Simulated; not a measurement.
# Mg2Pb2Li4, a composed functional: a self-consistent calculation at fixed positions

Program: an electronic-structure code (development build), plane waves with its own PAW datasets. The cell is a slab in vacuum. It was generated, and needn't be a real material.

## Input

Lengths are in Å, energies in eV and positions fractional. Keys for the starting density, mixing and convergence are left out.

```yaml
crystal:
  lattice:
    - [4.720386, 0.0, 0.0]
    - [2.358703, 4.09512, 0.0]
    - [0.0, 0.0, 16.753045]
  atoms:
    - { symbol: Mg, position: [0.036179, 0.99368, 0.024474] }
    - { symbol: Mg, position: [0.316839, 0.388401, 0.263665] }
    - { symbol: Pb, position: [0.689606, 0.694221, 0.146588] }
    - { symbol: Pb, position: [0.080311, 0.033764, 0.389172] }
    - { symbol: Li, position: [0.387256, 0.35966, 0.096114] }
    - { symbol: Li, position: [0.692102, 0.717048, 0.31834] }
    - { symbol: Li, position: [0.021788, 0.991291, 0.201736] }
    - { symbol: Li, position: [0.325628, 0.418649, 0.418262] }
kpoints:
  mp_grid: { grid: [5, 5, 1], shift: [0.0, 0.0, 0.0] }
magnetization:
  spin_polarized: false
scf:
  occupations: { method: fermi_dirac, width: 0.0495 }
  lower_state_search: "off"
hamiltonian:
  pseudopotentials: { kind: paw }
  xc: { exchange: slater, correlation: vwn5 }
basis:
  ecutwfc: 420
```

## Result

- Free energy: -27816.7510 eV per cell, -3477.0939 eV per atom (its zero depends on the PAW datasets)
- Energy extrapolated to zero smearing: -27816.7375 eV per cell
- Valence electrons: 60
- k-points at the start of the run: 13
- Spin: not polarised

Electrons near each atom are the smooth valence density's integral over a sphere (radii in Å: Mg 1.40, Pb 1.40, Li 1.40). The spheres may overlap, only waves up to 11 Å⁻¹ are summed, and the values aren't ionic charges.

| Atom | Electrons |
|---|---|
| Mg 1 | 8.73 |
| Mg 2 | 8.90 |
| Pb 3 | 12.16 |
| Pb 4 | 12.13 |
| Li 5 | 2.73 |
| Li 6 | 2.74 |
| Li 7 | 2.77 |
| Li 8 | 2.74 |

Long-wave Fourier components of the smooth valence density, as the integral over the cell of the density times exp(-iG·r), in electrons:

| h k l | d, Å | Re | Im |
|---|---|---|---|
| 0 0 1 | 16.753 | 6.14 | -39.6 |
| 0 0 2 | 8.377 | -3.19 | -0.69 |
| 0 0 3 | 5.584 | 4.86 | -12.4 |
| 0 0 4 | 4.188 | -6.06 | 1.46 |
| 0 1 0 | 4.095 | 6.49 | 1.91 |
| 1 0 0 | 4.090 | 8.17 | -6.24 |
| 1 1 0 | 4.089 | 5.85 | -3.82 |
| 0 1 1 | 3.978 | 1.77 | 7.89 |
| 0 1 -1 | 3.978 | -1.09 | 5.00 |
| 1 0 1 | 3.974 | -3.90 | 6.89 |
| 1 0 -1 | 3.974 | 3.23 | 7.87 |
| 1 1 1 | 3.973 | -1.35 | 0.93 |
| 1 1 -1 | 3.973 | 0.09 | -2.43 |
| 0 1 2 | 3.679 | 21.6 | 6.66 |

This state isn't known to be the ground state.
